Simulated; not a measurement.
# VF6RbCsTl, PBE: a self-consistent calculation at fixed positions

Program: an electronic-structure code (development build), plane waves with its own PAW datasets. The cell is a crystal's, with a point defect. It was generated, and needn't be a real material.

## Input

Lengths are in Å, energies in eV and positions fractional. Keys for the starting density, mixing and convergence are left out.

```yaml
crystal:
  lattice:
    - [0.07853, 4.615516, 4.41812]
    - [4.71192, 0.004416, 4.492233]
    - [4.474669, 4.45238, 0.241667]
  atoms:
    - { symbol: V, position: [0.991613, 0.998431, 0.006928] }
    - { symbol: F, position: [0.775014, 0.230115, 0.211476] }
    - { symbol: F, position: [0.199761, 0.776422, 0.223466] }
    - { symbol: F, position: [0.20609, 0.793344, 0.792391] }
    - { symbol: F, position: [0.790757, 0.199493, 0.800056] }
    - { symbol: F, position: [0.217171, 0.194046, 0.805299] }
    - { symbol: F, position: [0.779503, 0.79413, 0.214664] }
    - { symbol: Rb, position: [0.251887, 0.243763, 0.251972] }
    - { symbol: Cs, position: [0.740587, 0.757758, 0.737528] }
    - { symbol: Tl, position: [0.504636, 0.506075, 0.491477] }
kpoints:
  mp_grid: { grid: [4, 4, 4], shift: [0.5, 0.0, 0.5] }
magnetization:
  spin_polarized: false
scf:
  occupations: { method: fermi_dirac }
  lower_state_search: "off"
hamiltonian:
  pseudopotentials: { kind: paw }
  xc: pbe
basis:
  ecutwfc: 420
```

## Result

- Free energy: -28153.2474 eV per cell, -2815.3247 eV per atom (its zero depends on the PAW datasets)
- Energy extrapolated to zero smearing: -28153.0633 eV per cell
- Valence electrons: 86
- k-points at the start of the run: 32
- Spin: not polarised

Electrons near each atom are the smooth valence density's integral over a sphere (radii in Å: V 1.40, F 0.96, Rb 1.40, Cs 1.40, Tl 1.40). The spheres may overlap, only waves up to 11 Å⁻¹ are summed, and the values aren't ionic charges.

| Atom | Electrons |
|---|---|
| V 1 | 13.70 |
| F 2 | 6.71 |
| F 3 | 6.73 |
| F 4 | 6.72 |
| F 5 | 6.74 |
| F 6 | 6.75 |
| F 7 | 6.77 |
| Rb 8 | 7.44 |
| Cs 9 | 6.71 |
| Tl 10 | 11.21 |

Long-wave Fourier components of the smooth valence density, as its integral over the cell times exp(-iG·r), in electrons:

| h k l | d, Å | Re | Im |
|---|---|---|---|
| 1 1 1 | 5.290 | 10.7 | 0.92 |
| 0 1 0 | 5.273 | 10.9 | 0.09 |
| 1 0 0 | 5.157 | 9.16 | 0.51 |
| 0 0 1 | 4.913 | 10.1 | -2.13 |
| 0 1 1 | 4.543 | 22.4 | 0.15 |
| 1 0 1 | 4.527 | 22.8 | 0.15 |
| 1 1 0 | 4.324 | 22.5 | 0.42 |
| 1 -1 0 | 3.268 | 15.4 | -0.67 |
| 1 2 1 | 3.251 | 15.5 | 2.30 |
| 2 1 1 | 3.191 | 15.2 | 0.64 |
| 1 1 2 | 3.149 | 14.9 | 0.53 |
| 0 1 -1 | 3.067 | 15.0 | -3.45 |
| 1 0 -1 | 3.025 | 13.8 | -0.10 |
| 0 2 1 | 2.802 | 0.86 | 2.46 |

This state isn't known to be the ground state.
